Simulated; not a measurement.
# PbGeS4Li2, PBE with spin-orbit coupling: a self-consistent calculation at fixed positions

Program: an electronic-structure code (development build), plane waves with its own PAW datasets. The cell matches entry 4002652 of the Crystallography Open Database, at 1.025 times its volume per atom.

## Input

Lengths are in Å, energies in eV and positions fractional. Keys for the starting density, mixing and convergence are left out.

```yaml
crystal:
  lattice:
    - [-3.288435, 3.288435, 3.912554]
    - [3.288435, -3.288435, 3.912554]
    - [3.288435, 3.288435, -3.912554]
  atoms:
    - { symbol: Pb, position: [0.0, 0.0, 0.0] }
    - { symbol: Ge, position: [0.5, 0.5, 0.0] }
    - { symbol: S, position: [0.4654, 0.4654, 0.606] }
    - { symbol: S, position: [0.5346, 0.1406, 0.0] }
    - { symbol: S, position: [0.8594, 0.8594, 0.394] }
    - { symbol: S, position: [0.1406, 0.5346, 0.0] }
    - { symbol: Li, position: [0.75, 0.25, 0.5] }
    - { symbol: Li, position: [0.25, 0.75, 0.5] }
kpoints:
  mp_grid: { grid: [4, 4, 4], shift: [0.0, 0.0, 0.0] }
magnetization:
  noncollinear: true
  spin_orbit: true
scf:
  occupations: { method: cold, width: 0.0634 }
hamiltonian:
  pseudopotentials: { kind: paw_fr }
  xc: pbe
basis:
  ecutwfc: 420
```

## Result

- Free energy: -20264.1676 eV per cell, -2533.0210 eV per atom (its zero depends on the PAW datasets)
- Energy extrapolated to zero smearing: -20264.1676 eV per cell
- Valence electrons: 58
- k-points at the start of the run: 64 (the crystal's symmetry wasn't imposed)
- Spin: spinor wavefunctions, with every site's spin moment under 0.01 μB

Electrons near each atom are the smooth valence density's integral over a sphere (radii in Å: Pb 1.40, Ge 1.40, S 1.32, Li 1.40). The spheres may overlap, only waves up to 11 Å⁻¹ are summed, and the values aren't ionic charges.

| Atom | Electrons |
|---|---|
| Pb 1 | 11.76 |
| Ge 2 | 13.37 |
| S 3 | 5.35 |
| S 4 | 5.35 |
| S 5 | 5.35 |
| S 6 | 5.35 |
| Li 7 | 2.79 |
| Li 8 | 2.79 |

Long-wave Fourier components of the smooth valence density, as its integral over the cell times exp(-iG·r), in electrons:

| h k l | d, Å | Re | Im |
|---|---|---|---|
| 0 1 0 | 5.035 | -4.21 | 0.00 |
| 0 1 -1 | 5.035 | -4.21 | 0.00 |
| 1 0 0 | 5.035 | -4.21 | 0.00 |
| 1 0 -1 | 5.035 | -4.21 | 0.00 |
| 1 -1 0 | 4.651 | 19.1 | 0.00 |
| 0 0 1 | 4.651 | 19.1 | 0.00 |
| 1 1 -1 | 3.913 | 9.05 | 0.00 |
| 1 -1 -1 | 3.288 | 12.3 | 0.00 |
| 1 -1 1 | 3.288 | 12.3 | 0.00 |
| 0 2 -1 | 2.994 | 20.2 | -8.48 |
| 1 1 0 | 2.994 | 20.2 | 8.48 |
| 1 1 -2 | 2.994 | 20.2 | 8.48 |
| 2 0 -1 | 2.994 | 20.2 | -8.48 |
| 0 1 1 | 2.753 | -1.08 | -4.60 |

This state isn't known to be the ground state.
